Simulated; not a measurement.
# In4Li4O8, a composed functional: a self-consistent calculation at fixed positions

Program: an electronic-structure code (development build), plane waves with its own PAW datasets. The cell is a slab in vacuum. It was generated, and needn't be a real material.

## Input

Lengths are in Å, energies in eV and positions fractional. Keys for the starting density, mixing and convergence are left out.

```yaml
crystal:
  lattice:
    - [4.349445, 0.0, 0.0]
    - [2.267104, -5.196255, 0.0]
    - [0.0, 0.0, 19.478519]
  atoms:
    - { symbol: In, position: [0.837418, 0.294803, 0.181659] }
    - { symbol: In, position: [0.662189, 0.645707, 0.384576] }
    - { symbol: In, position: [0.728008, 0.544209, 0.02616] }
    - { symbol: In, position: [0.54583, 0.884086, 0.230646] }
    - { symbol: Li, position: [0.425919, 0.127726, 0.07702] }
    - { symbol: Li, position: [0.256828, 0.469599, 0.282514] }
    - { symbol: Li, position: [0.142136, 0.707713, 0.130035] }
    - { symbol: Li, position: [0.958419, 0.05106, 0.336598] }
    - { symbol: O, position: [0.225182, 0.542089, 0.025309] }
    - { symbol: O, position: [0.042461, 0.88419, 0.231818] }
    - { symbol: O, position: [0.93648, 0.125817, 0.076606] }
    - { symbol: O, position: [0.742442, 0.470327, 0.28379] }
    - { symbol: O, position: [0.34191, 0.294298, 0.178519] }
    - { symbol: O, position: [0.160413, 0.635237, 0.384592] }
    - { symbol: O, position: [0.651561, 0.70107, 0.130146] }
    - { symbol: O, position: [0.469169, 0.055299, 0.333676] }
kpoints:
  mp_grid: { grid: [5, 4, 1], shift: [0.0, 0.5, 0.0] }
magnetization:
  spin_polarized: false
scf:
  occupations: { method: fermi_dirac }
  lower_state_search: "off"
hamiltonian:
  pseudopotentials: { kind: paw }
  xc: { exchange: { slater: 0.71, rpw86: 0.29 }, correlation: pbesol }
basis:
  ecutwfc: 420
```

## Result

- Free energy: -27183.5042 eV per cell, -1698.9690 eV per atom (its zero depends on the PAW datasets)
- Energy extrapolated to zero smearing: -27183.4871 eV per cell
- Valence electrons: 112
- k-points at the start of the run: 10
- Spin: not polarised

Electrons near each atom are the smooth valence density's integral over a sphere (radii in Å: In 1.40, Li 1.40, O 0.95). The spheres may overlap, only waves up to 11 Å⁻¹ are summed, and the values aren't ionic charges.

| Atom | Electrons |
|---|---|
| In 1 | 11.58 |
| In 2 | 11.39 |
| In 3 | 11.36 |
| In 4 | 11.59 |
| Li 5 | 2.86 |
| Li 6 | 3.02 |
| Li 7 | 3.00 |
| Li 8 | 2.84 |
| O 9 | 5.48 |
| O 10 | 5.59 |
| O 11 | 5.48 |
| O 12 | 5.59 |
| O 13 | 5.59 |
| O 14 | 5.49 |
| O 15 | 5.59 |
| O 16 | 5.49 |

Long-wave Fourier components of the smooth valence density, as its integral over the cell times exp(-iG·r), in electrons:

| h k l | d, Å | Re | Im |
|---|---|---|---|
| 0 0 1 | 19.479 | 22.3 | -78.2 |
| 0 0 2 | 9.739 | -17.7 | -10.6 |
| 0 0 3 | 6.493 | 10.2 | -8.68 |
| 0 1 0 | 5.196 | -14.8 | 9.72 |
| 0 1 1 | 5.021 | -2.16 | -6.86 |
| 0 1 -1 | 5.021 | -11.5 | -9.88 |
| 0 0 4 | 4.870 | -1.04 | -2.17 |
| 0 1 2 | 4.585 | -30.4 | 0.62 |
| 0 1 -2 | 4.585 | -3.15 | 6.96 |
| 0 1 3 | 4.057 | -6.38 | 23.7 |
| 0 1 -3 | 4.057 | -18.3 | -2.75 |
| 1 1 0 | 4.037 | -4.48 | -17.5 |
| 1 0 0 | 3.986 | -6.30 | 17.8 |
| 1 1 1 | 3.953 | -7.80 | -0.78 |

This state isn't known to be the ground state.
